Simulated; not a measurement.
# CBa2ReI6, r2SCAN: a self-consistent calculation at fixed positions

Program: an electronic-structure code (development build), plane waves with its own PAW datasets. The cell is a known structure type with other elements put in, at an estimated volume. It was generated, and needn't be a real material.

## Input

Lengths are in Å, energies in eV and positions fractional. Keys for the starting density, mixing and convergence are left out.

```yaml
crystal:
  lattice:
    - [0.0, 5.418893, 5.418893]
    - [5.418893, 0.0, 5.418893]
    - [5.418893, 5.418893, 0.0]
  atoms:
    - { symbol: C, position: [0.5, 0.5, 0.5] }
    - { symbol: Ba, position: [0.25, 0.25, 0.25] }
    - { symbol: Ba, position: [0.75, 0.75, 0.75] }
    - { symbol: Re, position: [0.0, 0.0, 0.0] }
    - { symbol: I, position: [0.776, 0.224, 0.224] }
    - { symbol: I, position: [0.224, 0.776, 0.224] }
    - { symbol: I, position: [0.224, 0.776, 0.776] }
    - { symbol: I, position: [0.776, 0.224, 0.776] }
    - { symbol: I, position: [0.224, 0.224, 0.776] }
    - { symbol: I, position: [0.776, 0.776, 0.224] }
kpoints:
  mp_grid: { grid: [3, 3, 3], shift: [0.0, 0.0, 0.0] }
magnetization:
  spin_polarized: false
scf:
  occupations: { method: cold, width: 0.0215 }
  lower_state_search: "off"
hamiltonian:
  pseudopotentials: { kind: paw }
  xc: r2scan
basis:
  ecutwfc: 500
```

## Result

- Free energy: -68226.6613 eV per cell, -6822.6661 eV per atom (its zero depends on the PAW datasets)
- Energy extrapolated to zero smearing: -68226.6596 eV per cell
- Valence electrons: 141
- k-points at the start of the run: 4
- Spin: not polarised

Electrons near each atom are the smooth valence density's integral over a sphere (radii in Å: C 1.06, Ba 1.40, Re 1.40, I 1.40). The spheres may overlap, only waves up to 11 Å⁻¹ are summed, and the values aren't ionic charges.

| Atom | Electrons |
|---|---|
| C 1 | 3.00 |
| Ba 2 | 7.27 |
| Ba 3 | 7.27 |
| Re 4 | 14.84 |
| I 5 | 15.30 |
| I 6 | 15.30 |
| I 7 | 15.30 |
| I 8 | 15.30 |
| I 9 | 15.30 |
| I 10 | 15.30 |

Long-wave Fourier components of the smooth valence density, as its integral over the cell times exp(-iG·r), in electrons:

| h k l | d, Å | Re | Im |
|---|---|---|---|
| 0 0 1 | 6.257 | 23.9 | 0.00 |
| 0 1 0 | 6.257 | 23.9 | 0.00 |
| 1 0 0 | 6.257 | 23.9 | 0.00 |
| 1 1 1 | 6.257 | 23.9 | 0.00 |
| 0 1 1 | 5.419 | 32.4 | 0.00 |
| 1 0 1 | 5.419 | 32.4 | 0.00 |
| 1 1 0 | 5.419 | 32.4 | 0.00 |
| 0 1 -1 | 3.832 | 0.98 | 0.00 |
| 1 0 -1 | 3.832 | 0.98 | 0.00 |
| 1 1 2 | 3.832 | 0.98 | 0.00 |
| 1 2 1 | 3.832 | 0.98 | 0.00 |
| 1 -1 0 | 3.832 | 0.98 | 0.00 |
| 2 1 1 | 3.832 | 0.98 | 0.00 |
| 0 1 2 | 3.268 | 3.66 | 0.00 |

This state isn't known to be the ground state.
